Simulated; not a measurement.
# CrCo2S4, PBE with spin-orbit coupling: a self-consistent calculation at fixed positions

Program: an electronic-structure code (development build), plane waves with its own PAW datasets. The cell is a known structure type with other elements put in, at an estimated volume. It was generated, and needn't be a real material.

## Input

Lengths are in Å, energies in eV and positions fractional. Keys for the starting density, mixing and convergence are left out.

```yaml
crystal:
  lattice:
    - [3.55306853, 0.0, 0.0]
    - [-1.77653376, 3.07705079, 0.0]
    - [0.0, 0.0, 11.72298719]
  atoms:
    - { symbol: Cr, position: [0.0, 0.0, 0.5], spin: 3, spin_axis: [1.0, 0.0, 0.0] }
    - { symbol: Co, position: [0.3333, 0.6667, 0.2092], spin: 3, spin_axis: [1.0, 0.0, 0.0] }
    - { symbol: Co, position: [0.6667, 0.3333, 0.7908], spin: 3, spin_axis: [1.0, 0.0, 0.0] }
    - { symbol: S, position: [0.3333, 0.6667, 0.8694] }
    - { symbol: S, position: [0.6667, 0.3333, 0.1306] }
    - { symbol: S, position: [0.3333, 0.6667, 0.3927] }
    - { symbol: S, position: [0.6667, 0.3333, 0.6073] }
kpoints:
  mp_grid: { grid: [6, 6, 2], shift: [0.0, 0.0, 0.0] }
magnetization:
  noncollinear: true
  spin_orbit: true
scf:
  occupations: { method: fermi_dirac, width: 0.1016 }
hamiltonian:
  pseudopotentials: { kind: paw_fr }
  xc: pbe
total_charge: 1
basis:
  ecutwfc: 420
```

## Result

- Free energy: -17249.5207 eV per cell, -2464.2172 eV per atom (its zero depends on the PAW datasets)
- Energy extrapolated to zero smearing: -17249.4030 eV per cell
- Valence electrons: 71
- k-points at the start of the run: 40
- Spin: spinor wavefunctions
- Total spin moment of the cell: about (2.4, 0.0, 0.0) μB

Electrons near each atom are the smooth valence density's integral over a sphere (radii in Å: Cr 1.40, Co 1.39, S 1.32). The spheres may overlap, only waves up to 11 Å⁻¹ are summed, and the values aren't ionic charges. The spin moments are the program's own, under a smooth weight round each atom that overlaps its neighbours', so an atom can show some of a neighbour's spin and they needn't add up to the total.

| Atom | Electrons | Spin moment (x, y, z), μB |
|---|---|---|
| Cr 1 | 13.34 | 2.45, 0.00, 0.00 |
| Co 2 | 16.78 | -0.12, 0.00, 0.00 |
| Co 3 | 16.78 | -0.12, 0.00, 0.00 |
| S 4 | 5.20 | 0.00, 0.00, 0.00 |
| S 5 | 5.20 | 0.00, 0.00, 0.00 |
| S 6 | 5.44 | -0.02, 0.00, 0.00 |
| S 7 | 5.44 | -0.02, 0.00, 0.00 |

Long-wave Fourier components of the smooth valence density, as its integral over the cell times exp(-iG·r), in electrons:

| h k l | d, Å | Re | Im |
|---|---|---|---|
| 0 0 1 | 11.723 | -6.25 | 0.00 |
| 0 0 2 | 5.862 | -13.2 | 0.00 |
| 0 0 3 | 3.908 | -32.5 | 0.00 |
| 0 1 0 | 3.077 | -8.55 | 0.00 |
| 1 0 0 | 3.077 | -8.55 | 0.00 |
| 1 -1 0 | 3.077 | -8.57 | 0.00 |
| 0 1 1 | 2.976 | 8.31 | 0.00 |
| 0 1 -1 | 2.976 | -32.5 | 0.00 |
| 1 0 1 | 2.976 | -32.5 | 0.00 |
| 1 0 -1 | 2.976 | 8.31 | 0.00 |
| 1 -1 1 | 2.976 | 8.30 | 0.00 |
| 1 -1 -1 | 2.976 | -32.5 | 0.00 |
| 0 0 4 | 2.931 | 12.7 | 0.00 |
| 0 1 2 | 2.724 | 21.6 | 0.00 |

This state isn't known to be the ground state.
